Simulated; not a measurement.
# Ba3Cd2P4, PBE: a self-consistent calculation at fixed positions

Program: an electronic-structure code (development build), plane waves with its own PAW datasets. The cell is a known structure type with other elements put in, then strained and with its atoms displaced. It was generated, and needn't be a real material.

## Input

Lengths are in Å, energies in eV and positions fractional. Keys for the starting density, mixing and convergence are left out.

```yaml
crystal:
  lattice:
    - [-0.012022, 4.521338, -0.037091]
    - [8.324745, -2.282963, 0.226918]
    - [2.53488, 0.047159, -6.354408]
  atoms:
    - { symbol: Ba, position: [0.137252, 0.274267, 0.447766] }
    - { symbol: Ba, position: [0.876749, 0.682224, 0.571396] }
    - { symbol: Ba, position: [0.02299, 0.969965, 0.003267] }
    - { symbol: Cd, position: [0.339568, 0.681328, 0.002449] }
    - { symbol: Cd, position: [0.725795, 0.310328, 0.052623] }
    - { symbol: P, position: [0.330797, 0.436969, 0.792794] }
    - { symbol: P, position: [0.833383, 0.574964, 0.194564] }
    - { symbol: P, position: [0.496159, 0.943964, 0.635271] }
    - { symbol: P, position: [0.456006, 0.978044, 0.36991] }
kpoints:
  mp_grid: { grid: [4, 3, 3], shift: [0.0, 0.0, 0.5] }
magnetization:
  spin_polarized: false
scf:
  occupations: { method: gaussian, width: 0.0135 }
  lower_state_search: "off"
hamiltonian:
  pseudopotentials: { kind: paw }
  xc: pbe
basis:
  ecutwfc: 420
```

## Result

- Free energy: -37383.9364 eV per cell, -4153.7707 eV per atom (its zero depends on the PAW datasets)
- Energy extrapolated to zero smearing: -37383.9364 eV per cell
- Valence electrons: 90
- k-points at the start of the run: 19
- Spin: not polarised

Electrons near each atom are the smooth valence density's integral over a sphere (radii in Å: Ba 1.40, Cd 1.40, P 1.39). The spheres may overlap, only waves up to 11 Å⁻¹ are summed, and the values aren't ionic charges.

| Atom | Electrons |
|---|---|
| Ba 1 | 7.39 |
| Ba 2 | 7.47 |
| Ba 3 | 7.42 |
| Cd 4 | 18.84 |
| Cd 5 | 18.72 |
| P 6 | 4.41 |
| P 7 | 4.56 |
| P 8 | 5.19 |
| P 9 | 5.14 |

Long-wave Fourier components of the smooth valence density, as its integral over the cell times exp(-iG·r), in electrons:

| h k l | d, Å | Re | Im |
|---|---|---|---|
| 0 1 0 | 7.803 | -10.9 | 2.97 |
| 0 0 1 | 6.415 | 25.8 | -5.23 |
| 0 1 1 | 6.103 | -17.9 | 2.44 |
| 1 -1 0 | 4.355 | -15.6 | 1.76 |
| 1 0 0 | 4.330 | -3.84 | 0.20 |
| 0 1 -1 | 4.280 | -3.25 | 0.33 |
| 0 2 1 | 4.008 | -10.2 | 4.17 |
| 0 2 0 | 3.902 | -16.3 | 0.77 |
| 1 0 1 | 3.791 | -1.90 | 0.33 |
| 1 -1 -1 | 3.747 | -12.4 | -2.53 |
| 1 -1 1 | 3.475 | -20.3 | 9.69 |
| 1 -2 0 | 3.431 | 14.3 | -3.41 |
| 1 0 -1 | 3.416 | -13.4 | 2.96 |
| 0 1 2 | 3.413 | -5.57 | 6.89 |

This state isn't known to be the ground state.
